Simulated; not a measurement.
# CoFe, PBE: a self-consistent calculation at fixed positions

Program: an electronic-structure code (development build), plane waves with its own PAW datasets. The cell is a known structure type with other elements put in, at an estimated volume. It was generated, and needn't be a real material.

## Input

Lengths are in Å, energies in eV and positions fractional. Keys for the starting density, mixing and convergence are left out.

```yaml
crystal:
  lattice:
    - [2.56384277, 0.0, 0.0]
    - [-1.28192139, 2.22035297, 0.0]
    - [0.0, 0.0, 4.15342529]
  atoms:
    - { symbol: Co, position: [0.333333333, 0.666666667, 0.25], spin: 1.75, spin_axis: [0.0, 0.0, 1.0] }
    - { symbol: Fe, position: [0.666666667, 0.333333333, 0.75], spin: 2.33, spin_axis: [0.86603, 0.0, 0.5] }
kpoints:
  mp_grid: { grid: [8, 8, 4], shift: [0.0, 0.0, 0.5] }
magnetization:
  noncollinear: true
  spin_orbit: false
scf:
  occupations: { method: fermi_dirac }
hamiltonian:
  pseudopotentials: { kind: paw }
  xc: pbe
basis:
  ecutwfc: 420
```

## Result

The moments were held by a constraint that the input above leaves out: spin_locking {"lock_directions": true}.

- Free energy: -9606.3713 eV per cell, -4803.1856 eV per atom (its zero depends on the PAW datasets)
- Energy extrapolated to zero smearing: -9606.3178 eV per cell
- Valence electrons: 33
- k-points at the start of the run: 20
- Spin: spinor wavefunctions
- Total spin moment of the cell: about (2.1, 0.0, 2.8) μB

Electrons near each atom are the smooth valence density's integral over a sphere (radii in Å: Co 1.39, Fe 1.40). The spheres may overlap, only waves up to 11 Å⁻¹ are summed, and the values aren't ionic charges. The spin moments are the program's own, under a smooth weight round each atom that overlaps its neighbours', so an atom can show some of a neighbour's spin and they needn't add up to the total.

| Atom | Electrons | Spin moment (x, y, z), μB |
|---|---|---|
| Co 1 | 16.88 | 0.02, 0.00, 1.58 |
| Fe 2 | 15.89 | 2.06, 0.00, 1.20 |

Long-wave Fourier components of the smooth valence density, as its integral over the cell times exp(-iG·r), in electrons:

| h k l | d, Å | Re | Im |
|---|---|---|---|
| 0 0 1 | 4.153 | 0.00 | -1.11 |
| 0 1 0 | 2.220 | -9.78 | 1.02 |
| 1 -1 0 | 2.220 | -9.78 | 1.02 |
| 1 0 0 | 2.220 | -9.78 | -1.02 |
| 0 0 2 | 2.077 | -18.5 | 0.00 |
| 0 1 1 | 1.958 | 15.2 | 0.58 |
| 0 1 -1 | 1.958 | -15.2 | -0.58 |
| 1 -1 1 | 1.958 | 15.2 | 0.58 |
| 1 -1 -1 | 1.958 | -15.2 | -0.58 |
| 1 0 1 | 1.958 | -15.2 | 0.58 |
| 1 0 -1 | 1.958 | 15.2 | -0.58 |
| 0 1 2 | 1.517 | 6.62 | -0.97 |
| 0 1 -2 | 1.517 | 6.62 | -0.97 |
| 1 -1 2 | 1.517 | 6.62 | -0.97 |
